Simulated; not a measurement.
# Rh3LaB, r2SCAN with spin-orbit coupling: a self-consistent calculation at fixed positions

Program: an electronic-structure code (development build), plane waves with its own PAW datasets. The cell matches entry 1511210 of the Crystallography Open Database, at 1.019 times its volume per atom.

## Input

Lengths are in Å, energies in eV and positions fractional. Keys for the starting density, mixing and convergence are left out.

```yaml
crystal:
  lattice:
    - [4.28225, 0.0, 0.0]
    - [0.0, 4.28225, 0.0]
    - [0.0, 0.0, 4.28225]
  atoms:
    - { symbol: Rh, position: [0.0, 0.5, 0.5], spin: 1, spin_axis: [0.0, 0.0, 1.0] }
    - { symbol: Rh, position: [0.5, 0.0, 0.5], spin: 1, spin_axis: [0.0, 0.0, 1.0] }
    - { symbol: Rh, position: [0.5, 0.5, 0.0], spin: 1, spin_axis: [0.0, 0.0, 1.0] }
    - { symbol: La, position: [0.0, 0.0, 0.0] }
    - { symbol: B, position: [0.5, 0.5, 0.5] }
kpoints:
  mp_grid: { grid: [4, 4, 4], shift: [0.5, 0.5, 0.5] }
magnetization:
  noncollinear: true
  spin_orbit: true
scf:
  occupations: { method: fermi_dirac }
hamiltonian:
  pseudopotentials: { kind: paw_fr }
  xc: r2scan
basis:
  ecutwfc: 500
```

## Result

- Free energy: -25636.1439 eV per cell, -5127.2288 eV per atom (its zero depends on the PAW datasets)
- Energy extrapolated to zero smearing: -25636.0967 eV per cell
- Valence electrons: 65
- k-points at the start of the run: 6
- Spin: spinor wavefunctions, with every site's spin moment under 0.01 μB

Electrons near each atom are the smooth valence density's integral over a sphere (radii in Å: Rh 1.40, La 1.40, B 1.15). The spheres may overlap, only waves up to 11 Å⁻¹ are summed, and the values aren't ionic charges.

| Atom | Electrons |
|---|---|
| Rh 1 | 16.42 |
| Rh 2 | 16.42 |
| Rh 3 | 16.42 |
| La 4 | 8.34 |
| B 5 | 3.20 |

Long-wave Fourier components of the smooth valence density, as its integral over the cell times exp(-iG·r), in electrons:

| h k l | d, Å | Re | Im |
|---|---|---|---|
| 0 0 1 | 4.282 | -8.99 | 0.00 |
| 0 1 0 | 4.282 | -8.99 | 0.00 |
| 1 0 0 | 4.282 | -8.99 | 0.00 |
| 0 1 1 | 3.028 | -5.44 | 0.00 |
| 0 1 -1 | 3.028 | -5.44 | 0.00 |
| 1 0 1 | 3.028 | -5.44 | 0.00 |
| 1 0 -1 | 3.028 | -5.44 | 0.00 |
| 1 1 0 | 3.028 | -5.44 | 0.00 |
| 1 -1 0 | 3.028 | -5.44 | 0.00 |
| 1 1 1 | 2.472 | 28.3 | 0.00 |
| 1 1 -1 | 2.472 | 28.3 | 0.00 |
| 1 -1 1 | 2.472 | 28.3 | 0.00 |
| 1 -1 -1 | 2.472 | 28.3 | 0.00 |
| 0 0 2 | 2.141 | 24.5 | 0.00 |

This state isn't known to be the ground state.
